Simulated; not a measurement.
# NiSb, a composed functional: a self-consistent calculation at fixed positions

Program: an electronic-structure code (development build), plane waves with its own PAW datasets. The cell is a known structure type with other elements put in, at an estimated volume. It was generated, and needn't be a real material.

## Input

Lengths are in Å, energies in eV and positions fractional. Keys for the starting density, mixing and convergence are left out.

```yaml
crystal:
  lattice:
    - [0.0, 2.96094, 2.96094]
    - [2.96094, 0.0, 2.96094]
    - [2.96094, 2.96094, 0.0]
  atoms:
    - { symbol: Ni, position: [0.0, 0.0, 0.0], spin: 2.0 }
    - { symbol: Sb, position: [0.25, 0.25, 0.25], spin: 0.0 }
kpoints:
  mp_grid: { grid: [5, 5, 5], shift: [0, 0, 0] }
magnetization:
  spin_polarized: true
scf:
  occupations: { method: fermi_dirac, width: 0.132 }
hamiltonian:
  pseudopotentials: { kind: paw }
  xc:
    exchange: pbe
    correlation: pbe
    exx: [{ coeff: 0.323, omega: 0.423 }, { coeff: 0.121 }]
basis:
  ecutwfc: 420
```

## Result

- Free energy: -12326.3210 eV per cell, -6163.1605 eV per atom (its zero depends on the PAW datasets)
- Energy extrapolated to zero smearing: -12326.2979 eV per cell
- Valence electrons: 33
- k-points at the start of the run: 10
- Spin: collinear
- Total spin moment of the cell: about 0.8 μB

Electrons near each atom are the smooth valence density's integral over a sphere (radii in Å: Ni 1.38, Sb 1.40). The spheres may overlap, only waves up to 11 Å⁻¹ are summed, and the values aren't ionic charges. The spin moments are the program's own, from other spheres that don't overlap.

| Atom | Electrons | Spin moment, μB |
|---|---|---|
| Ni 1 | 17.54 | 0.92 |
| Sb 2 | 13.18 | -0.08 |

Long-wave Fourier components of the smooth valence density, as its integral over the cell times exp(-iG·r), in electrons:

| h k l | d, Å | Re | Im |
|---|---|---|---|
| 0 0 1 | 3.419 | 14.4 | -9.76 |
| 0 1 0 | 3.419 | 14.4 | -9.68 |
| 1 0 0 | 3.419 | 14.4 | -9.76 |
| 1 1 1 | 3.419 | 14.4 | 9.76 |
| 0 1 1 | 2.961 | 4.76 | 0.03 |
| 1 0 1 | 2.961 | 4.76 | -0.03 |
| 1 1 0 | 2.961 | 4.76 | 0.03 |
| 0 1 -1 | 2.094 | 17.1 | -0.01 |
| 1 0 -1 | 2.094 | 17.1 | 0.00 |
| 1 1 2 | 2.094 | 17.1 | 0.00 |
| 1 -1 0 | 2.094 | 17.1 | 0.01 |
| 1 2 1 | 2.094 | 17.1 | -0.01 |
| 2 1 1 | 2.094 | 17.1 | 0.00 |
| 0 1 2 | 1.786 | 9.42 | 5.08 |

This state isn't known to be the ground state.
